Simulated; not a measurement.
# Zn3As2, r2SCAN: a self-consistent calculation at fixed positions

Program: an electronic-structure code (development build), plane waves with its own PAW datasets. The system is an isolated atom, molecule or cluster in a periodic box.

## Input

Lengths are in Å, energies in eV and positions fractional. Keys for the starting density, mixing and convergence are left out.

```yaml
crystal:
  lattice:
    - [14.57369, 0.0, 0.0]
    - [0.0, 15.4697, 0.0]
    - [0.0, 0.0, 13.544127]
  atoms:
    - { symbol: Zn, position: [0.442339716, 0.531047062, 0.519929735] }
    - { symbol: As, position: [0.387183363, 0.635242412, 0.416615292] }
    - { symbol: As, position: [0.549470355, 0.431972391, 0.436739761] }
    - { symbol: Zn, position: [0.612816637, 0.499518328, 0.583384708] }
    - { symbol: Zn, position: [0.416306588, 0.364757588, 0.490443814] }
kpoints:
  mp_grid: { grid: [1, 1, 1], shift: [0.0, 0.0, 0.0] }
magnetization:
  spin_polarized: false
scf:
  occupations: { method: fermi_dirac }
  lower_state_search: "off"
hamiltonian:
  pseudopotentials: { kind: paw }
  xc: r2scan
basis:
  ecutwfc: 500
```

## Result

- Free energy: -19698.3512 eV per cell, -3939.6702 eV per atom (its zero depends on the PAW datasets)
- Energy extrapolated to zero smearing: -19698.1858 eV per cell
- Valence electrons: 66
- k-points at the start of the run: 1
- Spin: not polarised

Electrons near each atom are the smooth valence density's integral over a sphere (radii in Å: Zn 1.40, As 1.40). The spheres may overlap, only waves up to 11 Å⁻¹ are summed, and the values aren't ionic charges.

| Atom | Electrons |
|---|---|
| Zn 1 | 11.32 |
| As 2 | 13.71 |
| As 3 | 13.98 |
| Zn 4 | 10.97 |
| Zn 5 | 11.03 |

Long-wave Fourier components of the smooth valence density, as its integral over the cell times exp(-iG·r), in electrons:

| h k l | d, Å | Re | Im |
|---|---|---|---|
| 0 1 0 | 15.470 | -54.2 | -1.47 |
| 1 0 0 | 14.574 | -55.2 | -7.51 |
| 0 0 1 | 13.544 | -59.6 | -6.56 |
| 1 1 0 | 10.608 | 51.1 | 5.34 |
| 1 -1 0 | 10.608 | 40.2 | -0.22 |
| 0 1 1 | 10.190 | 51.3 | 5.73 |
| 0 1 -1 | 10.190 | 46.7 | -0.78 |
| 1 0 1 | 9.921 | 43.6 | 13.1 |
| 1 0 -1 | 9.921 | 56.7 | 1.60 |
| 1 1 1 | 8.351 | -42.0 | -13.3 |
| 1 1 -1 | 8.351 | -49.5 | 0.64 |
| 1 -1 1 | 8.351 | -31.2 | 1.08 |
| 1 -1 -1 | 8.351 | -43.4 | -0.16 |
| 0 2 0 | 7.735 | 27.4 | 3.45 |

This state isn't known to be the ground state.
